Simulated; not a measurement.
# Yb2Cs2Se6Zn2, r2SCAN: a self-consistent calculation at fixed positions

Program: an electronic-structure code (development build), plane waves with its own PAW datasets. The cell is strained, with displaced atoms. It was generated, and needn't be a real material.

## Input

Lengths are in Å, energies in eV and positions fractional. Keys for the starting density, mixing and convergence are left out.

```yaml
crystal:
  lattice:
    - [4.111583, 0.004569, -0.034899]
    - [2.046963, -7.636208, -0.159979]
    - [0.092318, -0.195141, -11.139381]
  atoms:
    - { symbol: Yb, position: [0.982208, 0.990218, 0.996946] }
    - { symbol: Yb, position: [0.053668, 0.977251, 0.46972] }
    - { symbol: Cs, position: [0.729154, 0.563393, 0.731966] }
    - { symbol: Cs, position: [0.278086, 0.490802, 0.257253] }
    - { symbol: Se, position: [0.372712, 0.254496, 0.924504] }
    - { symbol: Se, position: [0.633052, 0.77398, 0.424267] }
    - { symbol: Se, position: [0.685334, 0.750116, 0.053744] }
    - { symbol: Se, position: [0.405308, 0.216141, 0.558227] }
    - { symbol: Se, position: [0.078342, 0.892011, 0.752696] }
    - { symbol: Se, position: [0.954802, 0.122478, 0.252939] }
    - { symbol: Zn, position: [0.437322, 0.076551, 0.764267] }
    - { symbol: Zn, position: [0.528243, 0.8909, 0.251921] }
kpoints:
  mp_grid: { grid: [5, 3, 2], shift: [0.0, 0.5, 0.5] }
magnetization:
  spin_polarized: false
scf:
  occupations: { method: fermi_dirac }
  lower_state_search: standard
hamiltonian:
  pseudopotentials: { kind: paw }
  xc: r2scan
basis:
  ecutwfc: 500
```

## Result

- Free energy: -78519.4988 eV per cell, -6543.2916 eV per atom (its zero depends on the PAW datasets)
- Energy extrapolated to zero smearing: -78519.2898 eV per cell
- Valence electrons: 186
- k-points at the start of the run: 15
- Spin: not polarised

Electrons near each atom are the smooth valence density's integral over a sphere (radii in Å: Yb 1.40, Cs 1.40, Se 1.40, Zn 1.40). The spheres may overlap, only waves up to 11 Å⁻¹ are summed, and the values aren't ionic charges.

| Atom | Electrons |
|---|---|
| Yb 1 | 21.98 |
| Yb 2 | 22.11 |
| Cs 3 | 6.71 |
| Cs 4 | 6.69 |
| Se 5 | 15.09 |
| Se 6 | 15.49 |
| Se 7 | 15.15 |
| Se 8 | 15.03 |
| Se 9 | 15.19 |
| Se 10 | 15.15 |
| Zn 11 | 11.48 |
| Zn 12 | 11.57 |

Long-wave Fourier components of the smooth valence density, as its integral over the cell times exp(-iG·r), in electrons:

| h k l | d, Å | Re | Im |
|---|---|---|---|
| 0 0 1 | 11.133 | 0.18 | -3.60 |
| 0 1 0 | 7.635 | 76.1 | 7.90 |
| 0 1 1 | 6.405 | 10.5 | -1.92 |
| 0 1 -1 | 6.193 | -16.2 | 0.31 |
| 0 0 2 | 5.566 | 16.9 | 15.7 |
| 0 1 2 | 4.577 | 14.3 | 12.4 |
| 0 1 -2 | 4.422 | 14.3 | -8.65 |
| 1 0 0 | 3.973 | 7.17 | -3.64 |
| 1 1 0 | 3.967 | 1.73 | -1.80 |
| 0 2 0 | 3.817 | 5.41 | 5.35 |
| 1 1 1 | 3.768 | -18.8 | 5.43 |
| 1 0 1 | 3.750 | 24.8 | 3.06 |
| 1 0 -1 | 3.733 | -14.1 | 13.6 |
| 0 0 3 | 3.711 | 3.76 | -7.92 |

This state isn't known to be the ground state.
